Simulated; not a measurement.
# Sn2Lu2Ag2, r2SCAN: a self-consistent calculation at fixed positions

Program: an electronic-structure code (development build), plane waves with its own PAW datasets. The cell is strained, with displaced atoms. It was generated, and needn't be a real material.

## Input

Lengths are in Å, energies in eV and positions fractional. Keys for the starting density, mixing and convergence are left out.

```yaml
crystal:
  lattice:
    - [4.563288, 0.013127, 0.054032]
    - [-2.270276, 4.014676, -0.04763]
    - [0.084306, -0.03714, 7.229616]
  atoms:
    - { symbol: Sn, position: [0.31817, 0.63963, 0.286169] }
    - { symbol: Sn, position: [0.677845, 0.359896, 0.787205] }
    - { symbol: Lu, position: [0.023248, 0.99723, 0.003122] }
    - { symbol: Lu, position: [0.99221, 0.982626, 0.49997] }
    - { symbol: Ag, position: [0.317952, 0.667839, 0.686015] }
    - { symbol: Ag, position: [0.686638, 0.355683, 0.185441] }
kpoints:
  mp_grid: { grid: [5, 5, 3], shift: [0.0, 0.0, 0.0] }
magnetization:
  spin_polarized: false
scf:
  occupations: { method: fermi_dirac }
  lower_state_search: "off"
hamiltonian:
  pseudopotentials: { kind: paw }
  xc: r2scan
basis:
  ecutwfc: 500
```

## Result

- Free energy: -56775.6106 eV per cell, -9462.6018 eV per atom (its zero depends on the PAW datasets)
- Energy extrapolated to zero smearing: -56775.5965 eV per cell
- Valence electrons: 116
- k-points at the start of the run: 38
- Spin: not polarised

Electrons near each atom are the smooth valence density's integral over a sphere (radii in Å: Sn 1.40, Lu 1.40, Ag 1.40). The spheres may overlap, only waves up to 11 Å⁻¹ are summed, and the values aren't ionic charges.

| Atom | Electrons |
|---|---|
| Sn 1 | 12.49 |
| Sn 2 | 12.48 |
| Lu 3 | 22.82 |
| Lu 4 | 22.82 |
| Ag 5 | 18.29 |
| Ag 6 | 18.31 |

Long-wave Fourier components of the smooth valence density, as the integral over the cell of the density times exp(-iG·r), in electrons:

| h k l | d, Å | Re | Im |
|---|---|---|---|
| 0 0 1 | 7.228 | 0.13 | -0.45 |
| 0 1 0 | 4.021 | 9.85 | 3.73 |
| 1 0 0 | 3.978 | 18.6 | -1.85 |
| 1 -1 0 | 3.958 | 14.5 | -5.45 |
| 0 0 2 | 3.614 | 1.10 | -12.9 |
| 0 1 -1 | 3.529 | 6.76 | -15.4 |
| 1 -1 1 | 3.510 | -4.98 | -16.5 |
| 1 0 1 | 3.508 | 7.04 | 9.40 |
| 0 1 1 | 3.498 | -8.03 | -12.9 |
| 1 0 -1 | 3.463 | -7.28 | 11.1 |
| 1 -1 -1 | 3.435 | 5.66 | -13.4 |
| 1 -1 2 | 2.703 | 45.5 | 2.49 |
| 0 1 -2 | 2.702 | 48.6 | -3.17 |
| 1 0 2 | 2.696 | 43.9 | 1.78 |

This state isn't known to be the ground state.
